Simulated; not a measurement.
# Re2Pb2Cl2O7, r2SCAN: a self-consistent calculation at fixed positions

Program: an electronic-structure code (development build), plane waves with its own PAW datasets. The cell is a crystal's, with a point defect. It was generated, and needn't be a real material.

## Input

Lengths are in Å, energies in eV and positions fractional. Keys for the starting density, mixing and convergence are left out.

```yaml
crystal:
  lattice:
    - [5.58018, -0.040734, 0.100648]
    - [-0.067691, 9.271147, -0.243115]
    - [0.079129, -0.115019, 4.571365]
  atoms:
    - { symbol: Re, position: [0.996831, 0.128853, 0.246571] }
    - { symbol: Re, position: [0.504608, 0.86835, 0.746184] }
    - { symbol: Pb, position: [0.499297, 0.323076, 0.714307] }
    - { symbol: Pb, position: [0.005241, 0.67841, 0.211586] }
    - { symbol: Cl, position: [0.496886, 0.535716, 0.160829] }
    - { symbol: Cl, position: [0.005623, 0.463493, 0.657753] }
    - { symbol: O, position: [0.000448, 0.956687, 0.138484] }
    - { symbol: O, position: [0.504896, 0.044102, 0.636599] }
    - { symbol: O, position: [0.243123, 0.776457, 0.637211] }
    - { symbol: O, position: [0.748387, 0.226519, 0.141019] }
    - { symbol: O, position: [0.745719, 0.778389, 0.639991] }
    - { symbol: O, position: [0.000349, 0.134543, 0.626353] }
    - { symbol: O, position: [0.500751, 0.867794, 0.120366] }
kpoints:
  mp_grid: { grid: [3, 2, 4], shift: [0.5, 0.5, 0.0] }
magnetization:
  spin_polarized: false
scf:
  occupations: { method: fermi_dirac }
  lower_state_search: "off"
hamiltonian:
  pseudopotentials: { kind: paw }
  xc: r2scan
total_charge: 1
basis:
  ecutwfc: 500
```

## Result

- Free energy: -51756.9944 eV per cell, -3981.3073 eV per atom (its zero depends on the PAW datasets)
- Energy extrapolated to zero smearing: -51756.9284 eV per cell
- Valence electrons: 113
- k-points at the start of the run: 12
- Spin: not polarised

Electrons near each atom are the smooth valence density's integral over a sphere (radii in Å: Re 1.40, Pb 1.40, Cl 1.28, O 0.95). The spheres may overlap, only waves up to 11 Å⁻¹ are summed, and the values aren't ionic charges.

| Atom | Electrons |
|---|---|
| Re 1 | 15.06 |
| Re 2 | 15.95 |
| Pb 3 | 11.66 |
| Pb 4 | 11.66 |
| Cl 5 | 6.17 |
| Cl 6 | 6.16 |
| O 7 | 5.83 |
| O 8 | 5.78 |
| O 9 | 5.75 |
| O 10 | 5.69 |
| O 11 | 5.91 |
| O 12 | 5.69 |
| O 13 | 5.78 |

Long-wave Fourier components of the smooth valence density, as its integral over the cell times exp(-iG·r), in electrons:

| h k l | d, Å | Re | Im |
|---|---|---|---|
| 0 1 0 | 9.261 | 16.7 | 5.94 |
| 1 0 0 | 5.577 | -0.10 | 5.61 |
| 1 -1 0 | 4.806 | -5.55 | 6.88 |
| 1 1 0 | 4.750 | 5.69 | -3.12 |
| 0 2 0 | 4.631 | -11.5 | 2.17 |
| 0 0 1 | 4.565 | -3.45 | 4.20 |
| 0 1 -1 | 4.180 | 0.05 | 1.78 |
| 0 1 1 | 4.014 | -1.40 | 2.95 |
| 1 0 1 | 3.594 | 2.41 | -25.5 |
| 1 -2 0 | 3.586 | -1.21 | 28.3 |
| 1 2 0 | 3.540 | 1.17 | -37.2 |
| 1 0 -1 | 3.474 | -4.42 | 31.0 |
| 1 -1 1 | 3.407 | 1.54 | -9.79 |
| 0 2 -1 | 3.337 | 29.0 | 5.52 |

This state isn't known to be the ground state.
